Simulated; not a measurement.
# SnTiCo2, r2SCAN with spin-orbit coupling: a self-consistent calculation at fixed positions

Program: an electronic-structure code (development build), plane waves with its own PAW datasets. The cell matches entry 1524614 of the Crystallography Open Database, at 1.039 times its volume per atom.

## Input

Lengths are in Å, energies in eV and positions fractional. Keys for the starting density, mixing and convergence are left out.

```yaml
crystal:
  lattice:
    - [0.0, 3.068467, 3.068467]
    - [3.068467, 0.0, 3.068467]
    - [3.068467, 3.068467, 0.0]
  atoms:
    - { symbol: Sn, position: [0.0, 0.0, 0.0] }
    - { symbol: Ti, position: [0.5, 0.5, 0.5], spin: 1, spin_axis: [0.70711, 0.70711, 0.0] }
    - { symbol: Co, position: [0.25, 0.25, 0.25], spin: -3, spin_axis: [0.70711, 0.70711, 0.0] }
    - { symbol: Co, position: [0.75, 0.75, 0.75], spin: 3, spin_axis: [0.70711, 0.70711, 0.0] }
kpoints:
  mp_grid: { grid: [5, 5, 5], shift: [0.0, 0.0, 0.0] }
magnetization:
  noncollinear: true
  spin_orbit: true
scf:
  occupations: { method: fermi_dirac, width: 0.037 }
hamiltonian:
  pseudopotentials: { kind: paw_fr }
  xc: r2scan
basis:
  ecutwfc: 500
```

## Result

- Free energy: -18793.8571 eV per cell, -4698.4643 eV per atom (its zero depends on the PAW datasets)
- Energy extrapolated to zero smearing: -18793.8559 eV per cell
- Valence electrons: 60
- k-points at the start of the run: 45
- Spin: spinor wavefunctions
- Total spin moment of the cell: about (-1.4, -1.4, 0.0) μB

Electrons near each atom are the smooth valence density's integral over a sphere (radii in Å: Sn 1.40, Ti 1.40, Co 1.39). The spheres may overlap, only waves up to 11 Å⁻¹ are summed, and the values aren't ionic charges. The spin moments are the program's own, under a smooth weight round each atom that overlaps its neighbours', so an atom can show some of a neighbour's spin and they needn't add up to the total.

| Atom | Electrons | Spin moment (x, y, z), μB |
|---|---|---|
| Sn 1 | 12.64 | 0.01, 0.01, 0.00 |
| Ti 2 | 11.01 | 0.19, 0.19, 0.00 |
| Co 3 | 16.70 | -0.86, -0.86, 0.00 |
| Co 4 | 16.70 | -0.86, -0.86, 0.00 |

Long-wave Fourier components of the smooth valence density, as its integral over the cell times exp(-iG·r), in electrons:

| h k l | d, Å | Re | Im |
|---|---|---|---|
| 0 0 1 | 3.543 | 1.10 | 0.00 |
| 0 1 0 | 3.543 | 1.10 | 0.00 |
| 1 0 0 | 3.543 | 1.10 | 0.00 |
| 1 1 1 | 3.543 | 1.10 | 0.00 |
| 0 1 1 | 3.068 | -9.84 | 0.00 |
| 1 0 1 | 3.068 | -9.84 | 0.00 |
| 1 1 0 | 3.068 | -9.84 | 0.00 |
| 0 1 -1 | 2.170 | 31.5 | 0.00 |
| 1 0 -1 | 2.170 | 31.5 | 0.00 |
| 1 1 2 | 2.170 | 31.5 | 0.00 |
| 1 2 1 | 2.170 | 31.5 | 0.00 |
| 1 -1 0 | 2.170 | 31.5 | 0.00 |
| 2 1 1 | 2.170 | 31.5 | 0.00 |
| 0 1 2 | 1.850 | 0.39 | 0.00 |

This state isn't known to be the ground state.
